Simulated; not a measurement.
# Si2Mo10B4, PBE: a self-consistent calculation at fixed positions

Program: an electronic-structure code (development build), plane waves with its own PAW datasets. The cell is a slab in vacuum. It was generated, and needn't be a real material.

## Input

Lengths are in Å, energies in eV and positions fractional. Keys for the starting density, mixing and convergence are left out.

```yaml
crystal:
  lattice:
    - [5.974508, 0.0, 0.0]
    - [0.010748, 5.882203, 0.0]
    - [0.0, 0.0, 13.214076]
  atoms:
    - { symbol: Si, position: [0.588742, 0.606114, 0.268684] }
    - { symbol: Si, position: [0.075291, 0.108385, 0.280117] }
    - { symbol: Mo, position: [0.222394, 0.800941, 0.343085] }
    - { symbol: Mo, position: [0.731288, 0.967283, 0.359562] }
    - { symbol: Mo, position: [0.905163, 0.45943, 0.370712] }
    - { symbol: Mo, position: [0.42085, 0.262663, 0.351008] }
    - { symbol: Mo, position: [0.929661, 0.763525, 0.182006] }
    - { symbol: Mo, position: [0.438948, 0.924958, 0.175822] }
    - { symbol: Mo, position: [0.249046, 0.427205, 0.172851] }
    - { symbol: Mo, position: [0.773405, 0.253003, 0.170061] }
    - { symbol: Mo, position: [0.056792, 0.092188, 0.058453] }
    - { symbol: Mo, position: [0.581825, 0.537314, 0.071351] }
    - { symbol: B, position: [0.952111, 0.461593, 0.073966] }
    - { symbol: B, position: [0.433748, 0.21263, 0.043633] }
    - { symbol: B, position: [0.213593, 0.703378, 0.055721] }
    - { symbol: B, position: [0.690671, 0.938805, 0.06359] }
kpoints:
  mp_grid: { grid: [3, 3, 1], shift: [0.0, 0.5, 0.0] }
magnetization:
  spin_polarized: false
scf:
  occupations: { method: fermi_dirac }
  lower_state_search: "off"
hamiltonian:
  pseudopotentials: { kind: paw }
  xc: pbe
basis:
  ecutwfc: 420
```

## Result

- Free energy: -51443.1384 eV per cell, -3215.1962 eV per atom (its zero depends on the PAW datasets)
- Energy extrapolated to zero smearing: -51442.8974 eV per cell
- Valence electrons: 160
- k-points at the start of the run: 5
- Spin: not polarised

Electrons near each atom are the smooth valence density's integral over a sphere (radii in Å: Si 1.40, Mo 1.40, B 1.15). The spheres may overlap, only waves up to 11 Å⁻¹ are summed, and the values aren't ionic charges.

| Atom | Electrons |
|---|---|
| Si 1 | 4.16 |
| Si 2 | 4.48 |
| Mo 3 | 12.82 |
| Mo 4 | 12.64 |
| Mo 5 | 12.48 |
| Mo 6 | 12.69 |
| Mo 7 | 12.97 |
| Mo 8 | 12.97 |
| Mo 9 | 13.08 |
| Mo 10 | 13.26 |
| Mo 11 | 12.88 |
| Mo 12 | 13.13 |
| B 13 | 3.15 |
| B 14 | 2.73 |
| B 15 | 2.67 |
| B 16 | 2.83 |

Long-wave Fourier components of the smooth valence density, as its integral over the cell times exp(-iG·r), in electrons:

| h k l | d, Å | Re | Im |
|---|---|---|---|
| 0 0 1 | 13.214 | 25.5 | -113 |
| 0 0 2 | 6.607 | -22.2 | -15.1 |
| 1 0 0 | 5.974 | 2.19 | 3.09 |
| 0 1 0 | 5.882 | 1.78 | -4.43 |
| 1 0 1 | 5.444 | 1.47 | -1.73 |
| 1 0 -1 | 5.444 | -1.41 | -0.12 |
| 0 1 1 | 5.374 | -3.10 | -4.57 |
| 0 1 -1 | 5.374 | -1.53 | -0.70 |
| 1 0 2 | 4.431 | 1.78 | 2.69 |
| 1 0 -2 | 4.431 | 1.03 | 2.55 |
| 0 0 3 | 4.405 | 8.97 | -33.0 |
| 0 1 2 | 4.393 | -3.86 | -0.53 |
| 0 1 -2 | 4.393 | -1.84 | -9.83 |
| 1 1 0 | 4.195 | 3.71 | 3.21 |

This state isn't known to be the ground state.
